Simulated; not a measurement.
# CsCd4Sb3, r2SCAN: a self-consistent calculation at fixed positions

Program: an electronic-structure code (development build), plane waves with its own PAW datasets. The cell is a known structure type with other elements put in, then strained and with its atoms displaced. It was generated, and needn't be a real material.

## Input

Lengths are in Å, energies in eV and positions fractional. Keys for the starting density, mixing and convergence are left out.

```yaml
crystal:
  lattice:
    - [4.759348, 0.143472, -0.003106]
    - [0.143472, 4.798198, -0.09665]
    - [-0.007448, -0.231732, 11.402386]
  atoms:
    - { symbol: Cs, position: [0.99375, 0.007351, 0.509283] }
    - { symbol: Cd, position: [0.012164, 0.520017, 0.151879] }
    - { symbol: Cd, position: [0.521621, 0.966638, 0.167001] }
    - { symbol: Cd, position: [0.97224, 0.539139, 0.826712] }
    - { symbol: Cd, position: [0.504103, 0.030031, 0.820019] }
    - { symbol: Sb, position: [0.504195, 0.505688, 0.307993] }
    - { symbol: Sb, position: [0.505852, 0.525735, 0.690469] }
    - { symbol: Sb, position: [0.012036, 0.99329, 0.986909] }
kpoints:
  mp_grid: { grid: [4, 4, 2], shift: [0.5, 0.0, 0.5] }
magnetization:
  spin_polarized: false
scf:
  occupations: { method: fermi_dirac }
  lower_state_search: "off"
hamiltonian:
  pseudopotentials: { kind: paw }
  xc: r2scan
basis:
  ecutwfc: 500
```

## Result

- Free energy: -58258.0712 eV per cell, -7282.2589 eV per atom (its zero depends on the PAW datasets)
- Energy extrapolated to zero smearing: -58258.0639 eV per cell
- Valence electrons: 134
- k-points at the start of the run: 16
- Spin: not polarised

Electrons near each atom are the smooth valence density's integral over a sphere (radii in Å: Cs 1.40, Cd 1.40, Sb 1.40). The spheres may overlap, only waves up to 11 Å⁻¹ are summed, and the values aren't ionic charges.

| Atom | Electrons |
|---|---|
| Cs 1 | 6.68 |
| Cd 2 | 18.64 |
| Cd 3 | 18.65 |
| Cd 4 | 18.74 |
| Cd 5 | 18.70 |
| Sb 6 | 13.12 |
| Sb 7 | 13.21 |
| Sb 8 | 13.17 |

Long-wave Fourier components of the smooth valence density, as its integral over the cell times exp(-iG·r), in electrons:

| h k l | d, Å | Re | Im |
|---|---|---|---|
| 0 0 1 | 11.395 | 33.8 | 3.68 |
| 0 0 2 | 5.698 | -36.0 | -2.63 |
| 0 1 0 | 4.789 | -6.40 | 9.15 |
| 1 0 0 | 4.753 | -6.67 | 4.41 |
| 0 1 -1 | 4.480 | 10.2 | 2.06 |
| 1 0 1 | 4.388 | 14.4 | 2.02 |
| 1 0 -1 | 4.386 | 18.4 | -0.95 |
| 0 1 1 | 4.352 | 15.1 | 4.55 |
| 0 0 3 | 3.799 | -35.3 | -6.19 |
| 0 1 -2 | 3.741 | 21.9 | -5.90 |
| 1 0 2 | 3.651 | 31.6 | -2.80 |
| 1 0 -2 | 3.649 | 34.7 | -4.13 |
| 0 1 2 | 3.595 | 29.9 | -1.66 |
| 1 1 0 | 3.479 | -24.4 | 3.09 |

This state isn't known to be the ground state.
